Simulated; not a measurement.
# Ge4Au4Y4, LDA: a self-consistent calculation at fixed positions

Program: an electronic-structure code (development build), plane waves with its own PAW datasets. The cell is strained, with displaced atoms. It was generated, and needn't be a real material.

## Input

Lengths are in Å, energies in eV and positions fractional. Keys for the starting density, mixing and convergence are left out.

```yaml
crystal:
  lattice:
    - [6.754887, 3.790482, 0.015435]
    - [-2.255829, 3.797756, 0.058025]
    - [2.214237, 3.884784, 7.418901]
  atoms:
    - { symbol: Ge, position: [0.251961, 0.584483, 0.839312] }
    - { symbol: Ge, position: [0.755916, 0.118042, 0.830882] }
    - { symbol: Ge, position: [0.139341, 0.823983, 0.351501] }
    - { symbol: Ge, position: [0.671316, 0.373713, 0.319141] }
    - { symbol: Au, position: [0.047865, 0.378049, 0.245675] }
    - { symbol: Au, position: [0.543702, 0.858237, 0.251493] }
    - { symbol: Au, position: [0.470071, 0.151081, 0.750369] }
    - { symbol: Au, position: [0.982327, 0.649502, 0.735871] }
    - { symbol: "Y", position: [0.469158, 0.464661, 0.03647] }
    - { symbol: "Y", position: [0.994135, 0.971539, 0.027826] }
    - { symbol: "Y", position: [0.232666, 0.207811, 0.539337] }
    - { symbol: "Y", position: [0.729459, 0.809363, 0.534763] }
kpoints:
  mp_grid: { grid: [3, 4, 3], shift: [0.0, 0.0, 0.5] }
magnetization:
  spin_polarized: false
scf:
  occupations: { method: fermi_dirac }
  lower_state_search: "off"
hamiltonian:
  pseudopotentials: { kind: paw }
  xc: lda
basis:
  ecutwfc: 420
```

## Result

- Free energy: -83315.1112 eV per cell, -6942.9259 eV per atom (its zero depends on the PAW datasets)
- Energy extrapolated to zero smearing: -83315.0727 eV per cell
- Valence electrons: 176
- k-points at the start of the run: 19
- Spin: not polarised

Electrons near each atom are the smooth valence density's integral over a sphere (radii in Å: Ge 1.40, Au 1.40, Y 1.40). The spheres may overlap, only waves up to 11 Å⁻¹ are summed, and the values aren't ionic charges.

| Atom | Electrons |
|---|---|
| Ge 1 | 13.11 |
| Ge 2 | 13.04 |
| Ge 3 | 13.08 |
| Ge 4 | 13.12 |
| Au 5 | 18.05 |
| Au 6 | 17.97 |
| Au 7 | 18.03 |
| Au 8 | 18.02 |
| Y 9 | 8.87 |
| Y 10 | 8.88 |
| Y 11 | 8.90 |
| Y 12 | 8.90 |

Long-wave Fourier components of the smooth valence density, as the integral over the cell of the density times exp(-iG·r), in electrons:

| h k l | d, Å | Re | Im |
|---|---|---|---|
| 0 0 1 | 7.380 | -1.05 | 0.62 |
| 1 0 1 | 6.870 | 0.12 | -1.36 |
| 1 0 0 | 6.844 | 2.49 | -1.74 |
| 0 1 1 | 4.260 | -0.56 | -0.04 |
| 0 1 0 | 4.199 | -1.15 | 0.73 |
| 1 0 2 | 4.161 | 2.05 | -4.18 |
| 1 0 -1 | 4.144 | -4.81 | -0.84 |
| 1 -1 0 | 3.877 | -19.6 | -1.33 |
| 2 0 1 | 3.872 | -23.3 | 2.25 |
| 1 1 1 | 3.795 | -27.5 | 4.75 |
| 0 0 2 | 3.690 | -51.4 | 23.7 |
| 1 -1 -1 | 3.462 | -15.8 | 21.4 |
| 2 0 2 | 3.435 | -16.5 | -11.7 |
| 2 0 0 | 3.422 | 18.1 | -24.6 |

This state isn't known to be the ground state.
